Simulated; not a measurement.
# Cl4Pt4Mn3, PBE: a self-consistent calculation at fixed positions

Program: an electronic-structure code (development build), plane waves with its own PAW datasets. The cell is a crystal's, with a point defect. It was generated, and needn't be a real material.

## Input

Lengths are in Å, energies in eV and positions fractional. Keys for the starting density, mixing and convergence are left out.

```yaml
crystal:
  lattice:
    - [4.766937, 0.005168, -5.963644]
    - [-2.311583, 3.996275, 0.052323]
    - [4.537756, 0.028527, 5.785757]
  atoms:
    - { symbol: Cl, position: [0.289942, 0.683544, 0.040935] }
    - { symbol: Cl, position: [0.774692, 0.664887, 0.533967] }
    - { symbol: Cl, position: [0.211797, 0.330266, 0.449064] }
    - { symbol: Cl, position: [0.70515, 0.318727, 0.983767] }
    - { symbol: Pt, position: [0.022335, 0.662171, 0.304736] }
    - { symbol: Pt, position: [0.530584, 0.636249, 0.794489] }
    - { symbol: Pt, position: [0.467457, 0.346206, 0.261063] }
    - { symbol: Pt, position: [0.942612, 0.262725, 0.677621] }
    - { symbol: Mn, position: [0.016789, 0.024434, 0.011545] }
    - { symbol: Mn, position: [0.547394, 0.048392, 0.495019] }
    - { symbol: Mn, position: [0.215939, 0.978448, 0.730437] }
kpoints:
  mp_grid: { grid: [3, 5, 3], shift: [0.5, 0.0, 0.5] }
magnetization:
  spin_polarized: false
scf:
  occupations: { method: fermi_dirac }
  lower_state_search: "off"
hamiltonian:
  pseudopotentials: { kind: paw }
  xc: pbe
basis:
  ecutwfc: 420
```

## Result

- Free energy: -66092.6148 eV per cell, -6008.4195 eV per atom (its zero depends on the PAW datasets)
- Energy extrapolated to zero smearing: -66092.0796 eV per cell
- Valence electrons: 145
- k-points at the start of the run: 23
- Spin: not polarised

Electrons near each atom are the smooth valence density's integral over a sphere (radii in Å: Cl 1.28, Pt 1.40, Mn 1.40). The spheres may overlap, only waves up to 11 Å⁻¹ are summed, and the values aren't ionic charges.

| Atom | Electrons |
|---|---|
| Cl 1 | 6.09 |
| Cl 2 | 6.29 |
| Cl 3 | 6.13 |
| Cl 4 | 6.10 |
| Pt 5 | 16.70 |
| Pt 6 | 16.65 |
| Pt 7 | 16.82 |
| Pt 8 | 16.77 |
| Mn 9 | 13.80 |
| Mn 10 | 13.98 |
| Mn 11 | 13.89 |

Long-wave Fourier components of the smooth valence density, as its integral over the cell times exp(-iG·r), in electrons:

| h k l | d, Å | Re | Im |
|---|---|---|---|
| 1 0 0 | 6.750 | 2.07 | -7.54 |
| 0 0 1 | 6.554 | -10.6 | 9.35 |
| 1 0 -1 | 5.871 | 10.7 | -5.78 |
| 1 -1 0 | 4.330 | 6.94 | -10.9 |
| 0 1 -1 | 4.263 | 0.94 | -8.99 |
| 1 0 1 | 4.034 | 2.43 | -2.79 |
| 1 -1 1 | 4.008 | -5.73 | 7.03 |
| 0 1 0 | 4.005 | 2.03 | -6.73 |
| 2 0 -1 | 3.566 | -5.52 | 14.2 |
| 1 0 -2 | 3.479 | 1.16 | 24.3 |
| 2 0 0 | 3.375 | 38.4 | -9.19 |
| 2 -1 0 | 3.366 | -14.5 | -5.20 |
| 1 -1 -1 | 3.315 | 37.1 | -1.08 |
| 1 1 -1 | 3.302 | -17.0 | -21.1 |

This state isn't known to be the ground state.
